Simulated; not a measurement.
# Br6CoRb2, a composed functional: a self-consistent calculation at fixed positions

Program: an electronic-structure code (development build), plane waves with its own PAW datasets. The cell is a known structure type with other elements put in, then strained and with its atoms displaced. It was generated, and needn't be a real material.

## Input

Lengths are in Å, energies in eV and positions fractional. Keys for the starting density, mixing and convergence are left out.

```yaml
crystal:
  lattice:
    - [0.00115, 5.002979, 5.03306]
    - [4.961911, 0.005378, 5.028831]
    - [5.004315, 5.041155, -0.037025]
  atoms:
    - { symbol: Br, position: [0.778009, 0.193038, 0.2441] }
    - { symbol: Br, position: [0.210977, 0.783354, 0.183662] }
    - { symbol: Br, position: [0.216306, 0.796514, 0.779212] }
    - { symbol: Br, position: [0.788693, 0.220994, 0.786081] }
    - { symbol: Br, position: [0.177945, 0.223569, 0.777201] }
    - { symbol: Br, position: [0.813784, 0.810274, 0.205448] }
    - { symbol: Co, position: [0.993339, 0.016628, 0.998099] }
    - { symbol: Rb, position: [0.215862, 0.24562, 0.262568] }
    - { symbol: Rb, position: [0.744145, 0.790506, 0.755958] }
kpoints:
  mp_grid: { grid: [3, 3, 3], shift: [0.0, 0.0, 0.0] }
magnetization:
  spin_polarized: false
scf:
  occupations: { method: fermi_dirac }
  lower_state_search: "off"
hamiltonian:
  pseudopotentials: { kind: paw }
  xc:
    exchange: { pbe: { weight: 1.0, kappa: 1.023, mu: 0.1197 } }
    correlation: pbesol
basis:
  ecutwfc: 420
```

## Result

- Free energy: -27936.9762 eV per cell, -3104.1085 eV per atom (its zero depends on the PAW datasets)
- Energy extrapolated to zero smearing: -27936.8626 eV per cell
- Valence electrons: 77
- k-points at the start of the run: 14
- Spin: not polarised

Electrons near each atom are the smooth valence density's integral over a sphere (radii in Å: Br 1.40, Co 1.39, Rb 1.40). The spheres may overlap, only waves up to 11 Å⁻¹ are summed, and the values aren't ionic charges.

| Atom | Electrons |
|---|---|
| Br 1 | 6.34 |
| Br 2 | 6.47 |
| Br 3 | 6.26 |
| Br 4 | 6.37 |
| Br 5 | 6.53 |
| Br 6 | 6.64 |
| Co 7 | 19.26 |
| Rb 8 | 7.46 |
| Rb 9 | 7.46 |

Long-wave Fourier components of the smooth valence density, as its integral over the cell times exp(-iG·r), in electrons:

| h k l | d, Å | Re | Im |
|---|---|---|---|
| 0 0 1 | 5.838 | 22.4 | 0.61 |
| 1 1 1 | 5.781 | 24.2 | -0.52 |
| 1 0 0 | 5.779 | 26.0 | 0.96 |
| 0 1 0 | 5.773 | 25.9 | -2.09 |
| 1 1 0 | 5.049 | 14.9 | -0.09 |
| 1 0 1 | 5.019 | 13.5 | -0.65 |
| 0 1 1 | 4.982 | 13.1 | 1.47 |
| 0 1 -1 | 3.571 | 17.6 | 0.38 |
| 1 0 -1 | 3.561 | 17.7 | 1.07 |
| 1 1 2 | 3.551 | 17.8 | -1.69 |
| 2 1 1 | 3.548 | 19.7 | 0.10 |
| 1 2 1 | 3.532 | 18.2 | -2.46 |
| 1 -1 0 | 3.521 | 17.1 | 5.30 |
| 1 1 -1 | 3.054 | 11.6 | -0.32 |

This state isn't known to be the ground state.
